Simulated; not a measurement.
# Ni2Si6Y2, r2SCAN: a self-consistent calculation at fixed positions

Program: an electronic-structure code (development build), plane waves with its own PAW datasets. The cell is strained, with displaced atoms. It was generated, and needn't be a real material.

## Input

Lengths are in Å, energies in eV and positions fractional. Keys for the starting density, mixing and convergence are left out.

```yaml
crystal:
  lattice:
    - [-4.089895, -0.025652, 0.017892]
    - [-0.025249, -4.029052, 0.019748]
    - [-0.034132, 1.962097, 10.334335]
  atoms:
    - { symbol: Ni, position: [0.536985, 0.620984, 0.255782] }
    - { symbol: Si, position: [0.007119, 0.528425, 0.11521] }
    - { symbol: "Y", position: [0.9763, 0.101212, 0.329174] }
    - { symbol: Si, position: [0.503813, 0.050556, 0.125974] }
    - { symbol: Si, position: [0.527476, 0.294793, 0.55271] }
    - { symbol: Ni, position: [0.522248, 0.398239, 0.791015] }
    - { symbol: Si, position: [0.533149, 0.726569, 0.457865] }
    - { symbol: "Y", position: [0.997527, 0.820123, 0.664203] }
    - { symbol: Si, position: [0.972932, 0.483344, 0.90186] }
    - { symbol: Si, position: [0.404905, 0.974959, 0.905201] }
kpoints:
  mp_grid: { grid: [5, 5, 2], shift: [0.5, 0.0, 0.5] }
magnetization:
  spin_polarized: false
scf:
  occupations: { method: gaussian, width: 0.1085 }
  lower_state_search: "off"
hamiltonian:
  pseudopotentials: { kind: paw }
  xc: r2scan
basis:
  ecutwfc: 500
```

## Result

- Free energy: -23249.3877 eV per cell, -2324.9388 eV per atom (its zero depends on the PAW datasets)
- Energy extrapolated to zero smearing: -23249.3748 eV per cell
- Valence electrons: 82
- k-points at the start of the run: 25
- Spin: not polarised

Electrons near each atom are the smooth valence density's integral over a sphere (radii in Å: Ni 1.38, Si 1.40, Y 1.40). The spheres may overlap, only waves up to 11 Å⁻¹ are summed, and the values aren't ionic charges.

| Atom | Electrons |
|---|---|
| Ni 1 | 18.19 |
| Si 2 | 3.44 |
| Y 3 | 8.98 |
| Si 4 | 3.43 |
| Si 5 | 3.72 |
| Ni 6 | 18.03 |
| Si 7 | 4.01 |
| Y 8 | 8.87 |
| Si 9 | 3.60 |
| Si 10 | 3.44 |

Long-wave Fourier components of the smooth valence density, as its integral over the cell times exp(-iG·r), in electrons:

| h k l | d, Å | Re | Im |
|---|---|---|---|
| 0 0 1 | 10.344 | -2.00 | -1.40 |
| 0 0 2 | 5.172 | -32.3 | 8.31 |
| 1 0 0 | 4.090 | -19.9 | 6.89 |
| 0 1 0 | 3.962 | -15.8 | 3.46 |
| 0 1 -1 | 3.947 | -17.5 | -0.76 |
| 1 0 1 | 3.815 | -3.43 | -1.15 |
| 1 0 -1 | 3.792 | -8.60 | -1.71 |
| 0 1 1 | 3.494 | 5.54 | -6.96 |
| 0 1 -2 | 3.464 | 6.65 | 1.72 |
| 0 0 3 | 3.448 | -0.97 | 5.67 |
| 1 0 2 | 3.222 | 16.8 | -13.1 |
| 1 0 -2 | 3.194 | 19.6 | 2.57 |
| 0 1 2 | 2.901 | 23.8 | -7.09 |
| 0 1 -3 | 2.872 | 26.2 | 9.61 |

This state isn't known to be the ground state.
